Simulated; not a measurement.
# CrPt2Ag, PBE: a self-consistent calculation at fixed positions

Program: an electronic-structure code (development build), plane waves with its own PAW datasets. The cell is a known structure type with other elements put in, at an estimated volume. It was generated, and needn't be a real material.

## Input

Lengths are in Å, energies in eV and positions fractional. Keys for the starting density, mixing and convergence are left out.

```yaml
crystal:
  lattice:
    - [3.286205, 0.0, 0.0]
    - [-1.643103, 2.845942, 0.0]
    - [0.0, -1.897291, 6.792592]
  atoms:
    - { symbol: Cr, position: [0.5, 0.0, 0.5] }
    - { symbol: Pt, position: [0.1119, 0.2238, 0.3357] }
    - { symbol: Pt, position: [0.8881, 0.7762, 0.6643] }
    - { symbol: Ag, position: [0.0, 0.0, 0.0] }
kpoints:
  mp_grid: { grid: [6, 7, 3], shift: [0.5, 0.5, 0.0] }
magnetization:
  spin_polarized: false
scf:
  occupations: { method: gaussian, width: 0.0641 }
  lower_state_search: "off"
hamiltonian:
  pseudopotentials: { kind: paw }
  xc: pbe
basis:
  ecutwfc: 420
```

## Result

- Free energy: -36008.2774 eV per cell, -9002.0694 eV per atom (its zero depends on the PAW datasets)
- Energy extrapolated to zero smearing: -36008.2737 eV per cell
- Valence electrons: 69
- k-points at the start of the run: 63
- Spin: not polarised

Electrons near each atom are the smooth valence density's integral over a sphere (radii in Å: Cr 1.40, Pt 1.40, Ag 1.40). The spheres may overlap, only waves up to 11 Å⁻¹ are summed, and the values aren't ionic charges.

| Atom | Electrons |
|---|---|
| Cr 1 | 15.69 |
| Pt 2 | 17.70 |
| Pt 3 | 17.70 |
| Ag 4 | 18.49 |

Long-wave Fourier components of the smooth valence density, as its integral over the cell times exp(-iG·r), in electrons:

| h k l | d, Å | Re | Im |
|---|---|---|---|
| 0 0 1 | 6.793 | -12.0 | 0.00 |
| 0 0 2 | 3.396 | 12.5 | 0.00 |
| 0 1 -1 | 2.819 | 18.5 | 0.00 |
| 1 0 0 | 2.819 | 18.5 | 0.00 |
| 1 -1 0 | 2.819 | 18.5 | 0.00 |
| 0 1 0 | 2.741 | 23.8 | 0.00 |
| 1 0 -1 | 2.741 | 23.8 | 0.00 |
| 1 -1 1 | 2.741 | 23.8 | 0.00 |
| 1 0 1 | 2.485 | 2.13 | 0.00 |
| 1 -1 -1 | 2.485 | 2.13 | 0.00 |
| 0 1 -2 | 2.485 | 2.12 | 0.00 |
| 1 0 -2 | 2.333 | -12.8 | 0.00 |
| 1 -1 2 | 2.333 | -12.8 | 0.00 |
| 0 1 1 | 2.333 | -12.8 | 0.00 |

This state isn't known to be the ground state.
